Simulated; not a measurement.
# Se4Nd2Rb2, r2SCAN: a self-consistent calculation at fixed positions

Program: an electronic-structure code (development build), plane waves with its own PAW datasets. The cell matches entry 4318772 of the Crystallography Open Database, at 0.965 times its volume per atom.

## Input

Lengths are in Å, energies in eV and positions fractional. Keys for the starting density, mixing and convergence are left out.

```yaml
crystal:
  lattice:
    - [0.0, 2.46622444, 15.59213032]
    - [4.27163109, 0.0, 0.0]
    - [0.0, -2.46622444, 7.79606516]
  atoms:
    - { symbol: Se, position: [0.23382, 0.0, 0.23382] }
    - { symbol: Se, position: [0.73382, 0.5, 0.23382] }
    - { symbol: Se, position: [0.26618, 0.5, 0.76618] }
    - { symbol: Se, position: [0.76618, 0.0, 0.76618] }
    - { symbol: Nd, position: [0.0, 0.5, 0.5] }
    - { symbol: Nd, position: [0.5, 0.0, 0.5] }
    - { symbol: Rb, position: [0.0, 0.0, 0.0] }
    - { symbol: Rb, position: [0.5, 0.5, 0.0] }
kpoints:
  mp_grid: { grid: [3, 4, 5], shift: [0.5, 0.0, 0.0] }
magnetization:
  spin_polarized: true
scf:
  occupations: { method: fermi_dirac }
hamiltonian:
  pseudopotentials: { kind: paw }
  xc: r2scan
basis:
  ecutwfc: 500
```

## Result

- Free energy: -43175.2655 eV per cell, -5396.9082 eV per atom (its zero depends on the PAW datasets)
- Energy extrapolated to zero smearing: -43175.2653 eV per cell
- Valence electrons: 110
- k-points at the start of the run: 31 (the crystal's symmetry wasn't imposed)
- Spin: collinear
- Total spin moment of the cell: about 6.0 μB

Electrons near each atom are the smooth valence density's integral over a sphere (radii in Å: Se 1.40, Nd 1.40, Rb 1.40). The spheres may overlap, only waves up to 11 Å⁻¹ are summed, and the values aren't ionic charges. The spin moments are the program's own, from other spheres that don't overlap.

| Atom | Electrons | Spin moment, μB |
|---|---|---|
| Se 1 | 15.19 | -0.05 |
| Se 2 | 15.19 | -0.05 |
| Se 3 | 15.19 | -0.05 |
| Se 4 | 15.19 | -0.05 |
| Nd 5 | 11.43 | 3.06 |
| Nd 6 | 11.43 | 3.06 |
| Rb 7 | 7.47 | 0.00 |
| Rb 8 | 7.47 | 0.00 |

Long-wave Fourier components of the smooth valence density, as its integral over the cell times exp(-iG·r), in electrons:

| h k l | d, Å | Re | Im |
|---|---|---|---|
| 2 0 1 | 7.796 | -26.9 | 0.00 |
| 4 0 2 | 3.898 | -13.7 | 0.00 |
| 1 1 0 | 3.654 | -0.64 | 0.00 |
| 1 -1 0 | 3.654 | -0.64 | 0.00 |
| 0 0 1 | 3.654 | -0.64 | 0.00 |
| 1 1 1 | 3.527 | -21.8 | 0.00 |
| 1 -1 1 | 3.527 | -21.8 | 0.00 |
| 2 0 0 | 3.527 | -21.8 | 0.00 |
| 3 1 1 | 3.126 | 64.0 | 0.00 |
| 3 -1 1 | 3.126 | 64.0 | 0.00 |
| 2 0 2 | 3.126 | 64.0 | 0.00 |
| 3 1 2 | 2.902 | 16.3 | 0.00 |
| 3 -1 2 | 2.902 | 16.3 | 0.00 |
| 4 0 1 | 2.902 | 16.3 | 0.00 |

This state isn't known to be the ground state. An open f shell has many self-consistent states, and a run often ends in a higher one.
